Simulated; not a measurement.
# C3B, r2SCANh: a self-consistent calculation at fixed positions

Program: an electronic-structure code (development build), plane waves with its own PAW datasets. The system is an isolated atom, molecule or cluster in a periodic box.

## Input

Lengths are in Å, energies in eV and positions fractional. Keys for the starting density, mixing and convergence are left out.

```yaml
crystal:
  lattice:
    - [13.847305, 0.0, 0.0]
    - [0.0, 13.695716, 0.0]
    - [0.0, 0.0, 13.140043]
  atoms:
    - { symbol: C, position: [0.45295694, 0.579270633, 0.438521401] }
    - { symbol: C, position: [0.583876446, 0.539663381, 0.55279869] }
    - { symbol: C, position: [0.416123554, 0.420729367, 0.561478599] }
    - { symbol: B, position: [0.470906698, 0.500889428, 0.52590876] }
  symmetry: { detect: false, time_reversal: true }
kpoints:
  mp_grid: { grid: [1, 1, 1], shift: [0, 0, 0] }
magnetization:
  spin_polarized: true
scf:
  occupations: { method: methfessel_paxton, width: 0.0551 }
hamiltonian:
  pseudopotentials: { kind: paw }
  xc: r2scanh
basis:
  ecutwfc: 500
```

## Result

- Free energy: -894.4876 eV per cell, -223.6219 eV per atom (its zero depends on the PAW datasets)
- Valence electrons: 15
- k-points at the start of the run: 1
- Spin: collinear
- Total spin moment of the cell: about -1.0 μB

Electrons near each atom are the smooth valence density's integral over a sphere (radii in Å: C 1.06, B 1.15). The spheres may overlap, only waves up to 11 Å⁻¹ are summed, and the values aren't ionic charges. The spin moments are the program's own, from other spheres that don't overlap.

| Atom | Electrons | Spin moment, μB |
|---|---|---|
| C 1 | 3.20 | -0.23 |
| C 2 | 3.11 | -0.40 |
| C 3 | 3.43 | 0.10 |
| B 4 | 3.79 | 0.01 |

Long-wave Fourier components of the smooth valence density, as its integral over the cell times exp(-iG·r), in electrons:

| h k l | d, Å | Re | Im |
|---|---|---|---|
| 1 0 0 | 13.847 | -13.2 | -1.68 |
| 0 1 0 | 13.696 | -13.4 | 0.95 |
| 0 0 1 | 13.140 | -13.6 | 1.72 |
| 1 1 0 | 9.738 | 10.9 | 0.32 |
| 1 -1 0 | 9.738 | 12.7 | 2.25 |
| 1 0 1 | 9.532 | 11.8 | 0.15 |
| 1 0 -1 | 9.532 | 12.2 | 2.83 |
| 0 1 1 | 9.482 | 13.3 | -2.49 |
| 0 1 -1 | 9.482 | 11.1 | 0.77 |
| 1 1 1 | 7.824 | -10.7 | 0.31 |
| 1 1 -1 | 7.824 | -9.18 | -0.84 |
| 1 -1 1 | 7.824 | -10.3 | -0.02 |
| 1 -1 -1 | 7.824 | -12.8 | -4.01 |
| 2 0 0 | 6.924 | 8.72 | 2.96 |

This state isn't known to be the ground state.
